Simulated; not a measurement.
# Si2Dy2Re3, r2SCAN: a self-consistent calculation at fixed positions

Program: an electronic-structure code (development build), plane waves with its own PAW datasets. The cell is a known structure type with other elements put in, at an estimated volume. It was generated, and needn't be a real material.

## Input

Lengths are in Å, energies in eV and positions fractional. Keys for the starting density, mixing and convergence are left out.

```yaml
crystal:
  lattice:
    - [0.0, 4.01012672, 0.0]
    - [5.04949343, -2.00506286, 0.0]
    - [1.25443849, 0.0, -6.42957221]
  atoms:
    - { symbol: Si, position: [0.0934, 0.1868, 0.3604] }
    - { symbol: Si, position: [0.9066, 0.8132, 0.6396] }
    - { symbol: Dy, position: [0.61948, 0.23896, 0.67799] }
    - { symbol: Dy, position: [0.38052, 0.76104, 0.32201] }
    - { symbol: Re, position: [0.0, 0.0, 0.0] }
    - { symbol: Re, position: [0.3055, 0.611, 0.8662] }
    - { symbol: Re, position: [0.6945, 0.389, 0.1338] }
kpoints:
  mp_grid: { grid: [5, 4, 3], shift: [0.0, 0.5, 0.0] }
magnetization:
  spin_polarized: false
scf:
  occupations: { method: fermi_dirac, width: 0.0111 }
hamiltonian:
  pseudopotentials: { kind: paw }
  xc: r2scan
basis:
  ecutwfc: 500
```

## Result

- Free energy: -55147.6294 eV per cell, -7878.2328 eV per atom (its zero depends on the PAW datasets)
- Energy extrapolated to zero smearing: -55147.6253 eV per cell
- Valence electrons: 93
- k-points at the start of the run: 30
- Spin: not polarised

Electrons near each atom are the smooth valence density's integral over a sphere (radii in Å: Si 1.40, Dy 1.40, Re 1.40). The spheres may overlap, only waves up to 11 Å⁻¹ are summed, and the values aren't ionic charges.

| Atom | Electrons |
|---|---|
| Si 1 | 3.68 |
| Si 2 | 3.68 |
| Dy 3 | 17.96 |
| Dy 4 | 17.96 |
| Re 5 | 13.45 |
| Re 6 | 13.53 |
| Re 7 | 13.53 |

Long-wave Fourier components of the smooth valence density, as its integral over the cell times exp(-iG·r), in electrons:

| h k l | d, Å | Re | Im |
|---|---|---|---|
| 0 0 1 | 6.430 | 11.0 | 0.00 |
| 0 1 0 | 4.956 | -2.06 | 0.00 |
| 0 1 1 | 4.348 | 12.0 | 0.00 |
| 1 0 0 | 3.717 | -15.0 | 0.00 |
| 1 -1 0 | 3.717 | -15.0 | 0.00 |
| 0 1 -1 | 3.606 | -15.6 | 0.00 |
| 1 0 1 | 3.323 | 7.15 | 0.00 |
| 1 -1 -1 | 3.323 | 7.09 | 0.00 |
| 0 0 2 | 3.215 | -10.1 | 0.00 |
| 1 0 -1 | 3.123 | 16.5 | 0.00 |
| 1 -1 1 | 3.123 | 16.5 | 0.00 |
| 0 1 2 | 2.969 | -19.7 | 0.00 |
| 1 -2 0 | 2.550 | 32.0 | 0.00 |
| 1 1 0 | 2.550 | 32.0 | 0.00 |

This state isn't known to be the ground state.
